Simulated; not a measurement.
# Sb4Ce4Te4, PBE: a self-consistent calculation at fixed positions

Program: an electronic-structure code (development build), plane waves with its own PAW datasets. The cell is strained, with displaced atoms. It was generated, and needn't be a real material.

## Input

Lengths are in Å, energies in eV and positions fractional. Keys for the starting density, mixing and convergence are left out.

```yaml
crystal:
  lattice:
    - [18.318707, 0.08268, -0.155892]
    - [0.018898, 4.236987, -0.031086]
    - [-0.035746, -0.031186, 4.222306]
  atoms:
    - { symbol: Sb, position: [0.497965, 0.76868, 0.22692] }
    - { symbol: Sb, position: [0.991282, 0.249411, 0.743524] }
    - { symbol: Sb, position: [0.007077, 0.758059, 0.282763] }
    - { symbol: Sb, position: [0.503853, 0.224527, 0.798974] }
    - { symbol: Ce, position: [0.36579, 0.239794, 0.261785] }
    - { symbol: Ce, position: [0.153322, 0.770259, 0.75334] }
    - { symbol: Ce, position: [0.861776, 0.233696, 0.226472] }
    - { symbol: Ce, position: [0.635225, 0.77533, 0.721031] }
    - { symbol: Te, position: [0.186545, 0.240303, 0.264219] }
    - { symbol: Te, position: [0.307214, 0.74215, 0.783008] }
    - { symbol: Te, position: [0.694779, 0.2467, 0.24463] }
    - { symbol: Te, position: [0.816365, 0.729876, 0.745141] }
kpoints:
  mp_grid: { grid: [1, 4, 4], shift: [0.5, 0.5, 0.5] }
magnetization:
  spin_polarized: false
scf:
  occupations: { method: fermi_dirac }
  lower_state_search: "off"
hamiltonian:
  pseudopotentials: { kind: paw }
  xc: pbe
basis:
  ecutwfc: 420
```

## Result

- Free energy: -80172.1442 eV per cell, -6681.0120 eV per atom (its zero depends on the PAW datasets)
- Energy extrapolated to zero smearing: -80171.7071 eV per cell
- Valence electrons: 172
- k-points at the start of the run: 8
- Spin: not polarised

Electrons near each atom are the smooth valence density's integral over a sphere (radii in Å: Sb 1.40, Ce 1.40, Te 1.40). The spheres may overlap, only waves up to 11 Å⁻¹ are summed, and the values aren't ionic charges.

| Atom | Electrons |
|---|---|
| Sb 1 | 13.29 |
| Sb 2 | 13.19 |
| Sb 3 | 13.16 |
| Sb 4 | 13.29 |
| Ce 5 | 9.37 |
| Ce 6 | 9.44 |
| Ce 7 | 9.41 |
| Ce 8 | 9.36 |
| Te 9 | 14.31 |
| Te 10 | 14.32 |
| Te 11 | 14.26 |
| Te 12 | 14.26 |

Long-wave Fourier components of the smooth valence density, as the integral over the cell of the density times exp(-iG·r), in electrons:

| h k l | d, Å | Re | Im |
|---|---|---|---|
| 1 0 0 | 18.316 | 0.30 | -0.34 |
| 2 0 0 | 9.158 | 4.52 | 1.17 |
| 3 0 0 | 6.105 | -3.84 | 3.38 |
| 4 0 0 | 4.579 | 20.4 | 2.64 |
| 0 1 0 | 4.237 | 5.85 | -0.14 |
| 0 0 1 | 4.221 | 3.09 | -0.41 |
| 1 1 0 | 4.136 | -0.01 | -1.44 |
| 1 0 -1 | 4.129 | -6.74 | -1.43 |
| 1 -1 0 | 4.120 | -5.43 | -0.43 |
| 1 0 1 | 4.099 | -7.76 | -0.62 |
| 2 0 -1 | 3.859 | 8.39 | 4.19 |
| 2 1 0 | 3.858 | -1.13 | -3.57 |
| 2 -1 0 | 3.832 | 8.51 | -2.26 |
| 2 0 1 | 3.809 | -6.45 | 2.46 |

This state isn't known to be the ground state. Spin polarisation was switched off, and a magnetic state may lie much lower.
